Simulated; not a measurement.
# Au2Yb2, RPBE: a self-consistent calculation at fixed positions

Program: an electronic-structure code (development build), plane waves with its own PAW datasets. The cell is a known structure type with other elements put in, at an estimated volume. It was generated, and needn't be a real material.

## Input

Lengths are in Å, energies in eV and positions fractional. Keys for the starting density, mixing and convergence are left out.

```yaml
crystal:
  lattice:
    - [3.4547764, 3.4547764, 0.0]
    - [0.0, 3.4547764, 3.4547764]
    - [3.4547764, 0.0, 3.4547764]
  atoms:
    - { symbol: Au, position: [0.0, 0.0, 0.0] }
    - { symbol: Au, position: [0.5, 0.5, 0.5] }
    - { symbol: Yb, position: [0.25, 0.25, 0.25], spin: 1, spin_axis: [0.80178, 0.26726, 0.53452] }
    - { symbol: Yb, position: [0.75, 0.75, 0.75], spin: 1, spin_axis: [-0.40825, 0.40825, -0.8165] }
kpoints:
  mp_grid: { grid: [5, 5, 5], shift: [0.0, 0.0, 0.0] }
magnetization:
  noncollinear: true
  spin_orbit: false
scf:
  occupations: { method: gaussian, width: 0.0106 }
hamiltonian:
  pseudopotentials: { kind: paw }
  xc: rpbe
basis:
  ecutwfc: 420
```

## Result

- Free energy: -53944.0601 eV per cell, -13486.0150 eV per atom (its zero depends on the PAW datasets)
- Energy extrapolated to zero smearing: -53944.0598 eV per cell
- Valence electrons: 86
- k-points at the start of the run: 10
- Spin: spinor wavefunctions
- Total spin moment of the cell: about (0.1, 0.1, 0.0) μB

Electrons near each atom are the smooth valence density's integral over a sphere (radii in Å: Au 1.40, Yb 1.40). The spheres may overlap, only waves up to 11 Å⁻¹ are summed, and the values aren't ionic charges. The spin moments are the program's own, under a smooth weight round each atom that overlaps its neighbours', so an atom can show some of a neighbour's spin and they needn't add up to the total.

| Atom | Electrons | Spin moment (x, y, z), μB |
|---|---|---|
| Au 1 | 17.97 | 0.00, 0.00, 0.00 |
| Au 2 | 17.97 | 0.00, 0.00, 0.00 |
| Yb 3 | 22.19 | 0.02, 0.04, -0.02 |
| Yb 4 | 22.19 | 0.02, 0.04, -0.02 |

Long-wave Fourier components of the smooth valence density, as its integral over the cell times exp(-iG·r), in electrons:

| h k l | d, Å | Re | Im |
|---|---|---|---|
| 0 1 1 | 3.455 | -9.27 | 0.00 |
| 1 0 1 | 3.455 | -9.27 | 0.00 |
| 1 1 0 | 3.455 | -9.27 | 0.00 |
| 0 1 -1 | 2.443 | 47.4 | 0.00 |
| 1 0 -1 | 2.443 | 47.4 | 0.00 |
| 1 1 2 | 2.443 | 47.4 | 0.00 |
| 1 2 1 | 2.443 | 47.4 | 0.00 |
| 1 -1 0 | 2.443 | 47.4 | 0.00 |
| 2 1 1 | 2.443 | 47.4 | 0.00 |
| 0 0 2 | 1.995 | -10.0 | 0.00 |
| 0 2 0 | 1.995 | -10.0 | 0.00 |
| 2 0 0 | 1.995 | -10.0 | 0.00 |
| 2 2 2 | 1.995 | -10.0 | 0.00 |
| 0 2 2 | 1.727 | 30.5 | 0.00 |

This state isn't known to be the ground state.
